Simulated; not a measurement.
# GaV4Se8, PBE: a self-consistent calculation at fixed positions

Program: an electronic-structure code (development build), plane waves with its own PAW datasets. The cell is strained, with displaced atoms. It was generated, and needn't be a real material.

## Input

Lengths are in Å, energies in eV and positions fractional. Keys for the starting density, mixing and convergence are left out.

```yaml
crystal:
  lattice:
    - [-0.00286, 5.088328, 5.109358]
    - [5.14731, -0.024113, 5.130612]
    - [5.092871, 5.055143, 0.030325]
  atoms:
    - { symbol: Ga, position: [0.992796, 0.006539, 0.006149] }
    - { symbol: V, position: [0.618721, 0.603531, 0.597064] }
    - { symbol: V, position: [0.179567, 0.603216, 0.613795] }
    - { symbol: V, position: [0.586258, 0.585761, 0.196851] }
    - { symbol: V, position: [0.617223, 0.202259, 0.600219] }
    - { symbol: Se, position: [0.369991, 0.366031, 0.352923] }
    - { symbol: Se, position: [0.899798, 0.380127, 0.364321] }
    - { symbol: Se, position: [0.364624, 0.35524, 0.912696] }
    - { symbol: Se, position: [0.348254, 0.889397, 0.37718] }
    - { symbol: Se, position: [0.874136, 0.855872, 0.872055] }
    - { symbol: Se, position: [0.405662, 0.897948, 0.839799] }
    - { symbol: Se, position: [0.871752, 0.857031, 0.40203] }
    - { symbol: Se, position: [0.849093, 0.411688, 0.867872] }
kpoints:
  mp_grid: { grid: [3, 3, 3], shift: [0.0, 0.0, 0.5] }
magnetization:
  spin_polarized: false
scf:
  occupations: { method: fermi_dirac }
  lower_state_search: "off"
hamiltonian:
  pseudopotentials: { kind: paw }
  xc: pbe
basis:
  ecutwfc: 420
```

## Result

- Free energy: -59193.7732 eV per cell, -4553.3672 eV per atom (its zero depends on the PAW datasets)
- Energy extrapolated to zero smearing: -59193.5993 eV per cell
- Valence electrons: 193
- k-points at the start of the run: 14
- Spin: not polarised

Electrons near each atom are the smooth valence density's integral over a sphere (radii in Å: Ga 1.40, V 1.40, Se 1.40). The spheres may overlap, only waves up to 11 Å⁻¹ are summed, and the values aren't ionic charges.

| Atom | Electrons |
|---|---|
| Ga 1 | 12.27 |
| V 2 | 12.22 |
| V 3 | 12.23 |
| V 4 | 12.27 |
| V 5 | 12.20 |
| Se 6 | 15.12 |
| Se 7 | 15.17 |
| Se 8 | 15.05 |
| Se 9 | 15.10 |
| Se 10 | 15.05 |
| Se 11 | 15.03 |
| Se 12 | 15.10 |
| Se 13 | 15.11 |

Long-wave Fourier components of the smooth valence density, as its integral over the cell times exp(-iG·r), in electrons:

| h k l | d, Å | Re | Im |
|---|---|---|---|
| 0 1 0 | 5.931 | -13.7 | 9.11 |
| 1 0 0 | 5.899 | -9.62 | 11.1 |
| 1 1 1 | 5.894 | -10.4 | -10.5 |
| 0 0 1 | 5.847 | -12.3 | 9.40 |
| 0 1 1 | 5.121 | 10.1 | -0.92 |
| 1 1 0 | 5.105 | 10.7 | 0.80 |
| 1 0 1 | 5.083 | 8.06 | -0.35 |
| 1 2 1 | 3.634 | 13.8 | -2.23 |
| 1 -1 0 | 3.628 | 13.4 | -9.74 |
| 2 1 1 | 3.605 | 12.0 | 7.89 |
| 0 1 -1 | 3.599 | 14.6 | -8.90 |
| 1 0 -1 | 3.597 | 14.3 | 0.11 |
| 1 1 2 | 3.588 | 13.2 | -2.36 |
| 0 2 1 | 3.103 | 21.3 | 10.0 |

This state isn't known to be the ground state.
